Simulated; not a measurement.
# N3O6CdCs, a composed functional: a self-consistent calculation at fixed positions

Program: an electronic-structure code (development build), plane waves with its own PAW datasets. The cell is strained, with displaced atoms. It was generated, and needn't be a real material.

## Input

Lengths are in Å, energies in eV and positions fractional. Keys for the starting density, mixing and convergence are left out.

```yaml
crystal:
  lattice:
    - [3.886938, 2.295132, 3.190619]
    - [-3.937523, 2.346755, 3.216206]
    - [0.019415, -4.634477, 3.198137]
  atoms:
    - { symbol: "N", position: [0.029694, 0.096116, 0.489363] }
    - { symbol: "N", position: [0.506468, 0.045188, 0.092753] }
    - { symbol: "N", position: [0.091186, 0.469431, 0.035651] }
    - { symbol: O, position: [0.866286, 0.0125, 0.585926] }
    - { symbol: O, position: [0.611235, 0.87821, 0.014973] }
    - { symbol: O, position: [0.011987, 0.602926, 0.860395] }
    - { symbol: Cd, position: [0.031384, 0.010233, 0.040469] }
    - { symbol: O, position: [0.220354, 0.065924, 0.543314] }
    - { symbol: O, position: [0.563331, 0.24186, 0.072039] }
    - { symbol: O, position: [0.059098, 0.572607, 0.236617] }
    - { symbol: Cs, position: [0.566273, 0.554237, 0.548699] }
kpoints:
  mp_grid: { grid: [3, 3, 3], shift: [0.5, 0.0, 0.5] }
magnetization:
  spin_polarized: false
scf:
  occupations: { method: fermi_dirac }
  lower_state_search: "off"
hamiltonian:
  pseudopotentials: { kind: paw }
  xc:
    exchange: { pbe: { weight: 1.0, kappa: 0.855, mu: 0.1265 } }
    correlation: pbe
basis:
  ecutwfc: 420
```

## Result

- Free energy: -18239.3609 eV per cell, -1658.1237 eV per atom (its zero depends on the PAW datasets)
- Energy extrapolated to zero smearing: -18239.3592 eV per cell
- Valence electrons: 80
- k-points at the start of the run: 14
- Spin: not polarised

Electrons near each atom are the smooth valence density's integral over a sphere (radii in Å: N 1.02, O 0.95, Cd 1.40, Cs 1.40). The spheres may overlap, only waves up to 11 Å⁻¹ are summed, and the values aren't ionic charges.

| Atom | Electrons |
|---|---|
| N 1 | 7.01 |
| N 2 | 6.72 |
| N 3 | 5.70 |
| O 4 | 6.15 |
| O 5 | 6.12 |
| O 6 | 5.80 |
| Cd 7 | 18.49 |
| O 8 | 6.31 |
| O 9 | 6.15 |
| O 10 | 5.87 |
| Cs 11 | 6.69 |

Long-wave Fourier components of the smooth valence density, as its integral over the cell times exp(-iG·r), in electrons:

| h k l | d, Å | Re | Im |
|---|---|---|---|
| 0 0 1 | 5.629 | 18.7 | -6.01 |
| 0 1 0 | 5.598 | 20.3 | -2.10 |
| 1 0 0 | 5.527 | 20.9 | -1.91 |
| 0 1 -1 | 4.012 | 10.8 | 3.34 |
| 1 0 -1 | 3.966 | 9.83 | 0.62 |
| 1 1 0 | 3.954 | 5.95 | 2.62 |
| 0 1 1 | 3.928 | 4.72 | -0.38 |
| 1 0 1 | 3.922 | 4.09 | -0.27 |
| 1 -1 0 | 3.912 | 11.1 | -1.99 |
| 1 1 -1 | 3.271 | -7.27 | 9.21 |
| 1 -1 1 | 3.223 | -8.31 | 2.44 |
| 1 -1 -1 | 3.202 | -6.38 | -5.70 |
| 1 1 1 | 3.202 | -1.69 | 11.4 |
| 0 0 2 | 2.815 | 27.3 | -17.7 |

This state isn't known to be the ground state.
